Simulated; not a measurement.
# In3Pd2Eu2, r2SCAN: a self-consistent calculation at fixed positions

Program: an electronic-structure code (development build), plane waves with its own PAW datasets. The cell is a crystal's, with a point defect. It was generated, and needn't be a real material.

## Input

Lengths are in Å, energies in eV and positions fractional. Keys for the starting density, mixing and convergence are left out.

```yaml
crystal:
  lattice:
    - [4.675162, 0.000254, -0.000215]
    - [2.337281, -5.521017, -6.5e-05]
    - [0.000347, 5.8e-05, -7.526805]
  atoms:
    - { symbol: In, position: [0.396968, 0.241237, 0.914543] }
    - { symbol: In, position: [0.660572, 0.729612, 0.448016] }
    - { symbol: In, position: [0.659358, 0.732075, 0.036442] }
    - { symbol: Pd, position: [0.821312, 0.406142, 0.748236] }
    - { symbol: Pd, position: [0.180225, 0.570703, 0.245067] }
    - { symbol: Eu, position: [0.082618, 0.83364, 0.753326] }
    - { symbol: Eu, position: [0.926645, 0.101607, 0.24281] }
kpoints:
  mp_grid: { grid: [4, 3, 3], shift: [0.0, 0.0, 0.0] }
magnetization:
  spin_polarized: false
scf:
  occupations: { method: fermi_dirac }
  lower_state_search: standard
hamiltonian:
  pseudopotentials: { kind: paw }
  xc: r2scan
basis:
  ecutwfc: 500
```

## Result

- Free energy: -48355.7115 eV per cell, -6907.9588 eV per atom (its zero depends on the PAW datasets)
- Energy extrapolated to zero smearing: -48355.5351 eV per cell
- Valence electrons: 109
- k-points at the start of the run: 19
- Spin: not polarised

Electrons near each atom are the smooth valence density's integral over a sphere (radii in Å: In 1.40, Pd 1.40, Eu 1.40). The spheres may overlap, only waves up to 11 Å⁻¹ are summed, and the values aren't ionic charges.

| Atom | Electrons |
|---|---|
| In 1 | 11.47 |
| In 2 | 11.48 |
| In 3 | 11.53 |
| Pd 4 | 17.23 |
| Pd 5 | 17.22 |
| Eu 6 | 14.67 |
| Eu 7 | 14.65 |

Long-wave Fourier components of the smooth valence density, as its integral over the cell times exp(-iG·r), in electrons:

| h k l | d, Å | Re | Im |
|---|---|---|---|
| 0 0 1 | 7.527 | 11.7 | -0.36 |
| 0 1 0 | 5.521 | -11.3 | 12.5 |
| 0 1 -1 | 4.452 | -5.71 | -6.23 |
| 0 1 1 | 4.452 | 7.57 | -9.86 |
| 1 0 0 | 4.305 | 16.0 | 9.84 |
| 1 1 0 | 4.305 | 3.52 | -0.65 |
| 0 0 2 | 3.763 | -30.4 | 7.65 |
| 1 0 1 | 3.737 | -12.4 | -6.04 |
| 1 1 1 | 3.737 | 8.28 | 7.60 |
| 1 0 -1 | 3.737 | 1.45 | -3.51 |
| 1 1 -1 | 3.737 | -17.1 | 5.02 |
| 0 1 -2 | 3.110 | 1.72 | 7.56 |
| 0 1 2 | 3.110 | 11.3 | 8.75 |
| 1 -1 0 | 2.892 | 3.00 | 0.63 |

This state isn't known to be the ground state.
